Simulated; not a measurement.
# SbB, r2SCAN with spin-orbit coupling: a self-consistent calculation at fixed positions

Program: an electronic-structure code (development build), plane waves with its own PAW datasets. The cell is a known structure type with other elements put in, at an estimated volume. It was generated, and needn't be a real material.

## Input

Lengths are in Å, energies in eV and positions fractional. Keys for the starting density, mixing and convergence are left out.

```yaml
crystal:
  lattice:
    - [0.0, 2.618171, 2.618171]
    - [2.618171, 0.0, 2.618171]
    - [2.618171, 2.618171, 0.0]
  atoms:
    - { symbol: Sb, position: [0.0, 0.0, 0.0] }
    - { symbol: B, position: [0.5, 0.5, 0.5] }
kpoints:
  mp_grid: { grid: [6, 6, 6], shift: [0.0, 0.0, 0.0] }
magnetization:
  noncollinear: true
  spin_orbit: true
scf:
  occupations: { method: fermi_dirac, width: 0.0198 }
hamiltonian:
  pseudopotentials: { kind: paw_fr }
  xc: r2scan
basis:
  ecutwfc: 500
```

## Result

- Free energy: -6642.6219 eV per cell, -3321.3109 eV per atom (its zero depends on the PAW datasets)
- Energy extrapolated to zero smearing: -6642.6213 eV per cell
- Valence electrons: 18
- k-points at the start of the run: 16
- Spin: spinor wavefunctions, with every site's spin moment under 0.01 μB

Electrons near each atom are the smooth valence density's integral over a sphere (radii in Å: Sb 1.40, B 1.15). The spheres may overlap, only waves up to 11 Å⁻¹ are summed, and the values aren't ionic charges.

| Atom | Electrons |
|---|---|
| Sb 1 | 13.02 |
| B 2 | 2.40 |

Long-wave Fourier components of the smooth valence density, as the integral over the cell of the density times exp(-iG·r), in electrons:

| h k l | d, Å | Re | Im |
|---|---|---|---|
| 0 0 1 | 3.023 | 7.55 | 0.00 |
| 0 1 0 | 3.023 | 7.55 | 0.00 |
| 1 0 0 | 3.023 | 7.55 | 0.00 |
| 1 1 1 | 3.023 | 7.55 | 0.00 |
| 0 1 1 | 2.618 | 8.82 | 0.00 |
| 1 0 1 | 2.618 | 8.82 | 0.00 |
| 1 1 0 | 2.618 | 8.82 | 0.00 |
| 0 1 -1 | 1.851 | 5.55 | 0.00 |
| 1 0 -1 | 1.851 | 5.55 | 0.00 |
| 1 1 2 | 1.851 | 5.55 | 0.00 |
| 1 2 1 | 1.851 | 5.55 | 0.00 |
| 1 -1 0 | 1.851 | 5.55 | 0.00 |
| 2 1 1 | 1.851 | 5.55 | 0.00 |
| 0 1 2 | 1.579 | 4.23 | 0.00 |

This state isn't known to be the ground state.
